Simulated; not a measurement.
# Li4N2Sn2Zn8, PBE: a self-consistent calculation at fixed positions

Program: an electronic-structure code (development build), plane waves with its own PAW datasets. The cell is a known structure type with other elements put in, then strained and with its atoms displaced. It was generated, and needn't be a real material.

## Input

Lengths are in Å, energies in eV and positions fractional. Keys for the starting density, mixing and convergence are left out.

```yaml
crystal:
  lattice:
    - [5.87875, 0.002941, 0.054133]
    - [0.003093, 5.90887, -0.005514]
    - [0.061017, -0.006531, 7.41542]
  atoms:
    - { symbol: Li, position: [0.391175, 0.169503, 0.35285] }
    - { symbol: Li, position: [0.879567, 0.832253, 0.857765] }
    - { symbol: Li, position: [0.366932, 0.665846, 0.095908] }
    - { symbol: Li, position: [0.876251, 0.332678, 0.592346] }
    - { symbol: "N", position: [0.371064, 0.678729, 0.6255] }
    - { symbol: "N", position: [0.880496, 0.322436, 0.108259] }
    - { symbol: Sn, position: [0.873341, 0.833735, 0.355129] }
    - { symbol: Sn, position: [0.372341, 0.172863, 0.866888] }
    - { symbol: Zn, position: [0.507909, 0.8248, 0.368783] }
    - { symbol: Zn, position: [0.990899, 0.191637, 0.86083] }
    - { symbol: Zn, position: [0.503584, 0.341571, 0.600016] }
    - { symbol: Zn, position: [0.994398, 0.669267, 0.110655] }
    - { symbol: Zn, position: [0.496037, 0.832885, 0.849474] }
    - { symbol: Zn, position: [0.002917, 0.145694, 0.374443] }
    - { symbol: Zn, position: [0.001952, 0.688349, 0.619148] }
    - { symbol: Zn, position: [0.492975, 0.328931, 0.106416] }
kpoints:
  mp_grid: { grid: [3, 3, 3], shift: [0.0, 0.5, 0.0] }
magnetization:
  spin_polarized: false
scf:
  occupations: { method: fermi_dirac }
  lower_state_search: "off"
hamiltonian:
  pseudopotentials: { kind: paw }
  xc: pbe
basis:
  ecutwfc: 420
```

## Result

- Free energy: -40167.2297 eV per cell, -2510.4519 eV per atom (its zero depends on the PAW datasets)
- Energy extrapolated to zero smearing: -40167.1463 eV per cell
- Valence electrons: 146
- k-points at the start of the run: 14
- Spin: not polarised

Electrons near each atom are the smooth valence density's integral over a sphere (radii in Å: Li 1.40, N 1.02, Sn 1.40, Zn 1.40). The spheres may overlap, only waves up to 11 Å⁻¹ are summed, and the values aren't ionic charges.

| Atom | Electrons |
|---|---|
| Li 1 | 3.36 |
| Li 2 | 3.35 |
| Li 3 | 3.28 |
| Li 4 | 3.33 |
| N 5 | 4.62 |
| N 6 | 4.55 |
| Sn 7 | 13.27 |
| Sn 8 | 13.02 |
| Zn 9 | 11.52 |
| Zn 10 | 11.52 |
| Zn 11 | 11.40 |
| Zn 12 | 11.58 |
| Zn 13 | 11.69 |
| Zn 14 | 11.83 |
| Zn 15 | 11.46 |
| Zn 16 | 11.58 |

Long-wave Fourier components of the smooth valence density, as its integral over the cell times exp(-iG·r), in electrons:

| h k l | d, Å | Re | Im |
|---|---|---|---|
| 0 0 1 | 7.415 | -0.55 | 1.28 |
| 0 1 0 | 5.909 | 7.83 | 0.96 |
| 1 0 0 | 5.878 | 0.24 | 0.50 |
| 1 0 1 | 4.646 | 6.86 | -17.2 |
| 0 1 -1 | 4.625 | -10.7 | -12.4 |
| 0 1 1 | 4.617 | 5.59 | -14.9 |
| 1 0 -1 | 4.568 | -16.2 | 4.05 |
| 1 1 0 | 4.170 | -5.84 | 8.47 |
| 1 -1 0 | 4.165 | 9.46 | -7.28 |
| 0 0 2 | 3.707 | 0.06 | 11.4 |
| 1 -1 1 | 3.653 | -5.47 | -10.7 |
| 1 1 1 | 3.652 | -1.91 | -5.59 |
| 1 1 -1 | 3.617 | -12.8 | -0.72 |
| 1 -1 -1 | 3.610 | -7.83 | 1.58 |

This state isn't known to be the ground state.
